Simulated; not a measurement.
# Te5Pd5SrPt3Al2, PBE: a self-consistent calculation at fixed positions

Program: an electronic-structure code (development build), plane waves with its own PAW datasets. The cell is a stack of two films. It was generated, and needn't be a real material.

## Input

Lengths are in Å, energies in eV and positions fractional. Keys for the starting density, mixing and convergence are left out.

```yaml
crystal:
  lattice:
    - [5.229756, -0.044498, -0.031409]
    - [-2.576339, -4.532308, -0.027626]
    - [-0.081476, 0.129791, 13.3846]
  atoms:
    - { symbol: Te, position: [0.948073, 0.170294, 0.054668] }
    - { symbol: Te, position: [0.336282, 0.847225, 0.173138] }
    - { symbol: Te, position: [0.667346, 0.457068, 0.278953] }
    - { symbol: Te, position: [0.009821, 0.173629, 0.410005] }
    - { symbol: Te, position: [0.35031, 0.801023, 0.518977] }
    - { symbol: Pd, position: [0.632126, 0.469402, 0.075856] }
    - { symbol: Pd, position: [0.002977, 0.176368, 0.218378] }
    - { symbol: Pd, position: [0.364538, 0.83343, 0.327823] }
    - { symbol: Pd, position: [0.63924, 0.481259, 0.458514] }
    - { symbol: Pd, position: [0.005166, 0.127921, 0.593458] }
    - { symbol: Sr, position: [0.33602, 0.611386, 0.896957] }
    - { symbol: Pt, position: [0.349333, 0.152888, 0.736737] }
    - { symbol: Pt, position: [0.827636, 0.183772, 0.726668] }
    - { symbol: Pt, position: [0.82184, 0.61758, 0.710312] }
    - { symbol: Al, position: [0.757307, 0.335294, 0.897969] }
    - { symbol: Al, position: [0.084116, 0.008017, 0.89185] }
kpoints:
  mp_grid: { grid: [4, 4, 2], shift: [0.5, 0.5, 0.5] }
magnetization:
  spin_polarized: false
scf:
  occupations: { method: fermi_dirac }
  lower_state_search: "off"
hamiltonian:
  pseudopotentials: { kind: paw }
  xc: pbe
basis:
  ecutwfc: 420
```

## Result

- Free energy: -111944.4254 eV per cell, -6996.5266 eV per atom (its zero depends on the PAW datasets)
- Energy extrapolated to zero smearing: -111944.2707 eV per cell
- Valence electrons: 240
- k-points at the start of the run: 16
- Spin: not polarised

Electrons near each atom are the smooth valence density's integral over a sphere (radii in Å: Te 1.40, Pd 1.40, Sr 1.40, Pt 1.40, Al 1.40). The spheres may overlap, only waves up to 11 Å⁻¹ are summed, and the values aren't ionic charges.

| Atom | Electrons |
|---|---|
| Te 1 | 14.55 |
| Te 2 | 14.57 |
| Te 3 | 14.18 |
| Te 4 | 14.17 |
| Te 5 | 14.02 |
| Pd 6 | 17.24 |
| Pd 7 | 17.67 |
| Pd 8 | 17.86 |
| Pd 9 | 17.27 |
| Pd 10 | 17.91 |
| Sr 11 | 8.27 |
| Pt 12 | 17.25 |
| Pt 13 | 17.79 |
| Pt 14 | 17.17 |
| Al 15 | 2.32 |
| Al 16 | 2.30 |

Long-wave Fourier components of the smooth valence density, as its integral over the cell times exp(-iG·r), in electrons:

| h k l | d, Å | Re | Im |
|---|---|---|---|
| 0 0 1 | 13.382 | -26.6 | -15.3 |
| 0 0 2 | 6.691 | -27.1 | -22.1 |
| 1 0 0 | 4.568 | 6.98 | 12.5 |
| 0 1 0 | 4.553 | 4.52 | -30.9 |
| 1 -1 0 | 4.502 | 5.07 | 4.16 |
| 0 0 3 | 4.461 | 6.99 | -31.4 |
| 1 0 -1 | 4.349 | 6.66 | -8.80 |
| 0 1 -1 | 4.336 | -19.8 | -9.66 |
| 1 0 1 | 4.297 | -10.7 | 15.8 |
| 0 1 1 | 4.286 | 1.10 | -0.14 |
| 1 -1 -1 | 4.268 | -10.1 | -6.78 |
| 1 -1 1 | 4.266 | 9.13 | 8.78 |
| 1 0 -2 | 3.808 | -16.1 | 18.3 |
| 0 1 -2 | 3.798 | 0.53 | 20.8 |

This state isn't known to be the ground state.
